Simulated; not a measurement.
# Ba2Ir2O6, PBE: a self-consistent calculation at fixed positions

Program: an electronic-structure code (development build), plane waves with its own PAW datasets. The cell is disordered. It was generated, and needn't be a real material.

## Input

Lengths are in Å, energies in eV and positions fractional. Keys for the starting density, mixing and convergence are left out.

```yaml
crystal:
  lattice:
    - [4.168408, 0.00559, -0.26001]
    - [-0.628228, 5.643495, 0.027834]
    - [-1.138989, 0.702436, 5.848157]
  atoms:
    - { symbol: Ba, position: [0.874089, 0.752337, 0.749745] }
    - { symbol: Ba, position: [0.247281, 0.337943, 0.54564] }
    - { symbol: Ir, position: [0.715994, 0.02065, 0.278863] }
    - { symbol: Ir, position: [0.863444, 0.22873, 0.91136] }
    - { symbol: O, position: [0.313289, 0.232177, 0.162858] }
    - { symbol: O, position: [0.454049, 0.554069, 0.974141] }
    - { symbol: O, position: [0.442526, 0.844929, 0.002479] }
    - { symbol: O, position: [0.317722, 0.858745, 0.477956] }
    - { symbol: O, position: [0.085973, 0.935586, 0.127442] }
    - { symbol: O, position: [0.531435, 0.651423, 0.2384] }
kpoints:
  mp_grid: { grid: [5, 3, 3], shift: [0.5, 0.5, 0.0] }
magnetization:
  spin_polarized: false
scf:
  occupations: { method: fermi_dirac }
  lower_state_search: "off"
hamiltonian:
  pseudopotentials: { kind: paw }
  xc: pbe
basis:
  ecutwfc: 420
```

## Result

- Free energy: -39154.4865 eV per cell, -3915.4487 eV per atom (its zero depends on the PAW datasets)
- Energy extrapolated to zero smearing: -39154.3582 eV per cell
- Valence electrons: 90
- k-points at the start of the run: 23
- Spin: not polarised

Electrons near each atom are the smooth valence density's integral over a sphere (radii in Å: Ba 1.40, Ir 1.40, O 0.95). The spheres may overlap, only waves up to 11 Å⁻¹ are summed, and the values aren't ionic charges.

| Atom | Electrons |
|---|---|
| Ba 1 | 7.62 |
| Ba 2 | 7.53 |
| Ir 3 | 16.03 |
| Ir 4 | 16.04 |
| O 5 | 5.54 |
| O 6 | 5.48 |
| O 7 | 5.57 |
| O 8 | 5.51 |
| O 9 | 5.55 |
| O 10 | 5.48 |

Long-wave Fourier components of the smooth valence density, as its integral over the cell times exp(-iG·r), in electrons:

| h k l | d, Å | Re | Im |
|---|---|---|---|
| 0 0 1 | 5.767 | 15.3 | -11.3 |
| 0 1 0 | 5.604 | 16.4 | -3.30 |
| 0 1 1 | 4.282 | 2.46 | -19.4 |
| 1 0 0 | 4.032 | -4.68 | 5.95 |
| 0 1 -1 | 3.799 | -2.59 | 8.47 |
| 1 0 -1 | 3.751 | 2.17 | -5.28 |
| 1 -1 0 | 3.399 | 1.07 | 19.3 |
| 1 -1 -1 | 3.357 | -6.01 | 9.54 |
| 1 1 0 | 3.159 | 9.53 | -2.68 |
| 1 0 1 | 2.987 | 0.44 | 16.1 |
| 1 1 -1 | 2.922 | 6.10 | -9.29 |
| 0 0 2 | 2.884 | 0.88 | 4.22 |
| 0 2 0 | 2.802 | -6.14 | 1.49 |
| 0 1 2 | 2.698 | -1.26 | -0.72 |

This state isn't known to be the ground state.
